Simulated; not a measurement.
# YCe, PBE0: a self-consistent calculation at fixed positions

Program: an electronic-structure code (development build), plane waves with its own PAW datasets. The cell is a known structure type with other elements put in, at an estimated volume. It was generated, and needn't be a real material.

## Input

Lengths are in Å, energies in eV and positions fractional. Keys for the starting density, mixing and convergence are left out.

```yaml
crystal:
  lattice:
    - [0.0, 3.09932654, 3.09932654]
    - [3.09932654, 0.0, 3.09932654]
    - [3.09932654, 3.09932654, 0.0]
  atoms:
    - { symbol: "Y", position: [0.0, 0.0, 0.0] }
    - { symbol: Ce, position: [0.5, 0.5, 0.5], spin: 1.0 }
kpoints:
  mp_grid: { grid: [5, 5, 5], shift: [0, 0, 0] }
magnetization:
  spin_polarized: true
scf:
  occupations: { method: methfessel_paxton, width: 0.0176 }
hamiltonian:
  pseudopotentials: { kind: paw }
  xc: pbe0
basis:
  ecutwfc: 420
```

## Result

- Free energy: -10426.7754 eV per cell, -5213.3877 eV per atom (its zero depends on the PAW datasets)
- Energy extrapolated to zero smearing: -10426.7754 eV per cell
- Valence electrons: 23
- k-points at the start of the run: 10
- Spin: collinear
- Total spin moment of the cell: about 1.8 μB

Electrons near each atom are the smooth valence density's integral over a sphere (radii in Å: Y 1.40, Ce 1.40). The spheres may overlap, only waves up to 11 Å⁻¹ are summed, and the values aren't ionic charges. The spin moments are the program's own, from other spheres that don't overlap.

| Atom | Electrons | Spin moment, μB |
|---|---|---|
| Y 1 | 9.05 | 0.24 |
| Ce 2 | 9.54 | 1.23 |

Long-wave Fourier components of the smooth valence density, as its integral over the cell times exp(-iG·r), in electrons:

| h k l | d, Å | Re | Im |
|---|---|---|---|
| 0 0 1 | 3.579 | 0.35 | 0.00 |
| 0 1 0 | 3.579 | 0.34 | 0.00 |
| 1 0 0 | 3.579 | 0.34 | 0.00 |
| 1 1 1 | 3.579 | 0.35 | 0.00 |
| 0 1 1 | 3.099 | 10.1 | 0.00 |
| 1 0 1 | 3.099 | 10.0 | 0.00 |
| 1 1 0 | 3.099 | 10.0 | 0.00 |
| 0 1 -1 | 2.192 | 5.59 | 0.00 |
| 1 0 -1 | 2.192 | 5.59 | 0.00 |
| 1 1 2 | 2.192 | 5.63 | 0.00 |
| 1 2 1 | 2.192 | 5.59 | 0.00 |
| 1 -1 0 | 2.192 | 5.60 | 0.00 |
| 2 1 1 | 2.192 | 5.59 | 0.00 |
| 0 1 2 | 1.869 | 1.39 | 0.00 |

This state isn't known to be the ground state. A hybrid can settle in a wrong state on a partly filled d or f shell, so these values are doubtful.
